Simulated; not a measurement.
# Sr2Cd4, PBE: a self-consistent calculation at fixed positions

Program: an electronic-structure code (development build), plane waves with its own PAW datasets. The cell is a known structure type with other elements put in, then strained and with its atoms displaced. It was generated, and needn't be a real material.

## Input

Lengths are in Å, energies in eV and positions fractional. Keys for the starting density, mixing and convergence are left out.

```yaml
crystal:
  lattice:
    - [-2.640972, 4.219221, 4.212528]
    - [5.226597, 0.02375, -0.057498]
    - [2.679711, 4.307854, -4.277204]
  atoms:
    - { symbol: Sr, position: [0.261106, 0.035517, 0.206861] }
    - { symbol: Sr, position: [0.658457, 0.950874, 0.794046] }
    - { symbol: Cd, position: [0.291575, 0.286072, 0.62347] }
    - { symbol: Cd, position: [0.900896, 0.374866, 0.220631] }
    - { symbol: Cd, position: [0.67612, 0.57672, 0.379153] }
    - { symbol: Cd, position: [0.119071, 0.721253, 0.755173] }
kpoints:
  mp_grid: { grid: [3, 4, 3], shift: [0.0, 0.5, 0.5] }
magnetization:
  spin_polarized: false
scf:
  occupations: { method: fermi_dirac, width: 0.0141 }
  lower_state_search: "off"
hamiltonian:
  pseudopotentials: { kind: paw }
  xc: pbe
basis:
  ecutwfc: 420
```

## Result

- Free energy: -40107.1975 eV per cell, -6684.5329 eV per atom (its zero depends on the PAW datasets)
- Energy extrapolated to zero smearing: -40107.1954 eV per cell
- Valence electrons: 100
- k-points at the start of the run: 18
- Spin: not polarised

Electrons near each atom are the smooth valence density's integral over a sphere (radii in Å: Sr 1.40, Cd 1.40). The spheres may overlap, only waves up to 11 Å⁻¹ are summed, and the values aren't ionic charges.

| Atom | Electrons |
|---|---|
| Sr 1 | 7.99 |
| Sr 2 | 7.98 |
| Cd 3 | 18.86 |
| Cd 4 | 18.73 |
| Cd 5 | 18.80 |
| Cd 6 | 18.80 |

Long-wave Fourier components of the smooth valence density, as its integral over the cell times exp(-iG·r), in electrons:

| h k l | d, Å | Re | Im |
|---|---|---|---|
| 0 0 1 | 6.040 | -17.8 | 0.49 |
| 1 0 0 | 5.950 | 10.3 | -4.30 |
| 1 -1 -1 | 4.486 | -18.9 | 5.11 |
| 0 1 1 | 4.473 | -0.06 | 20.3 |
| 1 -1 0 | 4.438 | -0.34 | -17.5 |
| 0 1 0 | 4.398 | -20.2 | -3.31 |
| 1 0 1 | 4.263 | 40.0 | -0.14 |
| 1 0 -1 | 4.215 | -19.9 | 3.72 |
| 0 1 2 | 3.115 | -22.5 | -10.4 |
| 1 -1 -2 | 3.110 | 20.9 | 5.27 |
| 2 -1 -1 | 3.073 | -17.5 | 1.75 |
| 2 -1 0 | 3.066 | -35.4 | -8.04 |
| 1 -1 1 | 3.062 | -24.3 | 8.62 |
| 1 1 1 | 3.060 | -38.5 | 1.89 |

This state isn't known to be the ground state.
